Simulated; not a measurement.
# Ni4F8, r2SCAN: a self-consistent calculation at fixed positions

Program: an electronic-structure code (development build), plane waves with its own PAW datasets. The cell matches entry 2100985 of the Crystallography Open Database, at 1.001 times its volume per atom.

## Input

Lengths are in Å, energies in eV and positions fractional. Keys for the starting density, mixing and convergence are left out.

```yaml
crystal:
  lattice:
    - [4.65109188, 0.0, 3.08452307]
    - [0.0, 4.65109188, 0.0]
    - [4.65109188, 0.0, -3.08452307]
  atoms:
    - { symbol: Ni, position: [0.0, 0.0, 0.0] }
    - { symbol: Ni, position: [0.5, 0.0, 0.5] }
    - { symbol: Ni, position: [0.0, 0.5, 0.5] }
    - { symbol: Ni, position: [0.5, 0.5, 0.0] }
    - { symbol: F, position: [0.15178, 0.30356, 0.15178] }
    - { symbol: F, position: [0.65178, 0.30356, 0.65178] }
    - { symbol: F, position: [0.34822, 0.80356, 0.84822] }
    - { symbol: F, position: [0.84822, 0.80356, 0.34822] }
    - { symbol: F, position: [0.34822, 0.69644, 0.34822] }
    - { symbol: F, position: [0.84822, 0.69644, 0.84822] }
    - { symbol: F, position: [0.15178, 0.19644, 0.65178] }
    - { symbol: F, position: [0.65178, 0.19644, 0.15178] }
kpoints:
  mp_grid: { grid: [4, 4, 4], shift: [0.5, 0.5, 0.5] }
magnetization:
  spin_polarized: true
scf:
  occupations: { method: fermi_dirac, width: 0.0117 }
hamiltonian:
  pseudopotentials: { kind: paw }
  xc: r2scan
total_charge: 1
basis:
  ecutwfc: 500
```

## Result

- Free energy: -29868.9767 eV per cell, -2489.0814 eV per atom (its zero depends on the PAW datasets)
- Energy extrapolated to zero smearing: -29868.9729 eV per cell
- Valence electrons: 127
- k-points at the start of the run: 32 (the crystal's symmetry wasn't imposed)
- Spin: collinear
- Total spin moment of the cell: about 0.0 μB

Electrons near each atom are the smooth valence density's integral over a sphere (radii in Å: Ni 1.38, F 0.96). The spheres may overlap, only waves up to 11 Å⁻¹ are summed, and the values aren't ionic charges. The spin moments are the program's own, from other spheres that don't overlap.

| Atom | Electrons | Spin moment, μB |
|---|---|---|
| Ni 1 | 17.41 | -1.88 |
| Ni 2 | 17.41 | -1.88 |
| Ni 3 | 17.41 | 1.88 |
| Ni 4 | 17.41 | 1.87 |
| F 5 | 6.73 | 0.05 |
| F 6 | 6.73 | 0.05 |
| F 7 | 6.73 | -0.05 |
| F 8 | 6.73 | -0.05 |
| F 9 | 6.73 | 0.05 |
| F 10 | 6.73 | 0.05 |
| F 11 | 6.73 | -0.05 |
| F 12 | 6.73 | -0.05 |

Long-wave Fourier components of the smooth valence density, as its integral over the cell times exp(-iG·r), in electrons:

| h k l | d, Å | Re | Im |
|---|---|---|---|
| 1 1 1 | 3.289 | 60.2 | 0.00 |
| 1 -1 1 | 3.289 | 60.2 | 0.00 |
| 0 0 2 | 2.571 | 36.2 | 0.00 |
| 1 1 -1 | 2.571 | 36.2 | 0.00 |
| 1 -1 -1 | 2.571 | 36.2 | 0.00 |
| 2 0 0 | 2.571 | 36.2 | 0.00 |
| 0 2 0 | 2.325 | 17.9 | 0.00 |
| 2 0 2 | 2.325 | 17.9 | 0.00 |
| 0 1 2 | 2.250 | -31.9 | 0.00 |
| 0 1 -2 | 2.250 | 31.9 | 0.00 |
| 2 1 0 | 2.250 | -31.9 | 0.00 |
| 2 -1 0 | 2.250 | 31.9 | 0.00 |
| 1 2 1 | 2.080 | 19.6 | 0.00 |
| 1 -2 1 | 2.080 | -19.6 | 0.00 |

This state isn't known to be the ground state.
